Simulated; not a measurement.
# CdF2, r2SCAN with spin-orbit coupling: a self-consistent calculation at fixed positions

Program: an electronic-structure code (development build), plane waves with its own PAW datasets. The cell matches entry 9009006 of the Crystallography Open Database, at 0.979 times its volume per atom.

## Input

Lengths are in Å, energies in eV and positions fractional. Keys for the starting density, mixing and convergence are left out.

```yaml
crystal:
  lattice:
    - [0.0, 2.674662, 2.674662]
    - [2.674662, 0.0, 2.674662]
    - [2.674662, 2.674662, 0.0]
  atoms:
    - { symbol: Cd, position: [0.0, 0.0, 0.0] }
    - { symbol: F, position: [0.25, 0.25, 0.25] }
    - { symbol: F, position: [0.75, 0.75, 0.75] }
kpoints:
  mp_grid: { grid: [6, 6, 6], shift: [0.0, 0.0, 0.0] }
magnetization:
  noncollinear: true
  spin_orbit: true
scf:
  occupations: { method: fermi_dirac, width: 0.0212 }
hamiltonian:
  pseudopotentials: { kind: paw_fr }
  xc: r2scan
basis:
  ecutwfc: 500
```

## Result

- Free energy: -9881.2018 eV per cell, -3293.7339 eV per atom (its zero depends on the PAW datasets)
- Energy extrapolated to zero smearing: -9881.2018 eV per cell
- Valence electrons: 34
- k-points at the start of the run: 16
- Spin: spinor wavefunctions, with every site's spin moment under 0.01 μB

Electrons near each atom are the smooth valence density's integral over a sphere (radii in Å: Cd 1.40, F 0.96). The spheres may overlap, only waves up to 11 Å⁻¹ are summed, and the values aren't ionic charges.

| Atom | Electrons |
|---|---|
| Cd 1 | 18.54 |
| F 2 | 6.74 |
| F 3 | 6.74 |

Long-wave Fourier components of the smooth valence density, as its integral over the cell times exp(-iG·r), in electrons:

| h k l | d, Å | Re | Im |
|---|---|---|---|
| 1 1 1 | 3.088 | 13.7 | 0.00 |
| 0 0 1 | 3.088 | 13.7 | 0.00 |
| 0 1 0 | 3.088 | 13.7 | 0.00 |
| 1 0 0 | 3.088 | 13.7 | 0.00 |
| 0 1 1 | 2.675 | 2.09 | 0.00 |
| 1 0 1 | 2.675 | 2.09 | 0.00 |
| 1 1 0 | 2.675 | 2.09 | 0.00 |
| 1 1 2 | 1.891 | 16.2 | 0.00 |
| 1 -1 0 | 1.891 | 16.2 | 0.00 |
| 0 1 -1 | 1.891 | 16.2 | 0.00 |
| 1 0 -1 | 1.891 | 16.2 | 0.00 |
| 1 2 1 | 1.891 | 16.2 | 0.00 |
| 2 1 1 | 1.891 | 16.2 | 0.00 |
| 0 1 2 | 1.613 | 6.83 | 0.00 |

This state isn't known to be the ground state.
